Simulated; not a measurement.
# WGa3, revPBE with spin-orbit coupling: a self-consistent calculation at fixed positions

Program: an electronic-structure code (development build), plane waves with its own PAW datasets. The cell is a known structure type with other elements put in, then strained and with its atoms displaced. It was generated, and needn't be a real material.

## Input

Lengths are in Å, energies in eV and positions fractional. Keys for the starting density, mixing and convergence are left out.

```yaml
crystal:
  lattice:
    - [3.99721, -0.128132, 0.017049]
    - [-0.128132, 4.152479, 0.128691]
    - [0.017049, 0.128691, 4.135401]
  atoms:
    - { symbol: W, position: [0.006972, 0.024718, 0.990825] }
    - { symbol: Ga, position: [0.940114, 0.448544, 0.481775] }
    - { symbol: Ga, position: [0.529391, 0.990056, 0.487389] }
    - { symbol: Ga, position: [0.465795, 0.49159, 0.009865] }
kpoints:
  mp_grid: { grid: [5, 4, 4], shift: [0.0, 0.5, 0.5] }
magnetization:
  noncollinear: true
  spin_orbit: true
scf:
  occupations: { method: fermi_dirac }
hamiltonian:
  pseudopotentials: { kind: paw_fr }
  xc: revpbe
basis:
  ecutwfc: 420
```

## Result

- Free energy: -21777.6882 eV per cell, -5444.4221 eV per atom (its zero depends on the PAW datasets)
- Energy extrapolated to zero smearing: -21777.6295 eV per cell
- Valence electrons: 53
- k-points at the start of the run: 40
- Spin: spinor wavefunctions, with every site's spin moment under 0.01 μB

Electrons near each atom are the smooth valence density's integral over a sphere (radii in Å: W 1.40, Ga 1.40). The spheres may overlap, only waves up to 11 Å⁻¹ are summed, and the values aren't ionic charges.

| Atom | Electrons |
|---|---|
| W 1 | 12.23 |
| Ga 2 | 12.14 |
| Ga 3 | 12.12 |
| Ga 4 | 12.08 |

Long-wave Fourier components of the smooth valence density, as its integral over the cell times exp(-iG·r), in electrons:

| h k l | d, Å | Re | Im |
|---|---|---|---|
| 0 1 0 | 4.140 | -0.31 | -4.82 |
| 0 0 1 | 4.129 | -0.68 | -2.12 |
| 1 0 0 | 3.991 | -1.13 | 3.06 |
| 0 1 1 | 3.019 | -2.56 | 1.89 |
| 1 -1 0 | 2.969 | -1.67 | 4.06 |
| 1 0 1 | 2.886 | -0.80 | -6.42 |
| 1 0 -1 | 2.854 | -1.67 | -7.73 |
| 0 1 -1 | 2.836 | -2.33 | -0.50 |
| 1 1 0 | 2.787 | -0.41 | -3.60 |
| 1 -1 -1 | 2.453 | 29.0 | -0.94 |
| 1 -1 1 | 2.370 | 28.4 | 1.68 |
| 1 1 1 | 2.365 | 26.0 | 6.20 |
| 1 1 -1 | 2.258 | 25.5 | 3.90 |
| 0 2 0 | 2.070 | 23.7 | 4.66 |

This state isn't known to be the ground state.
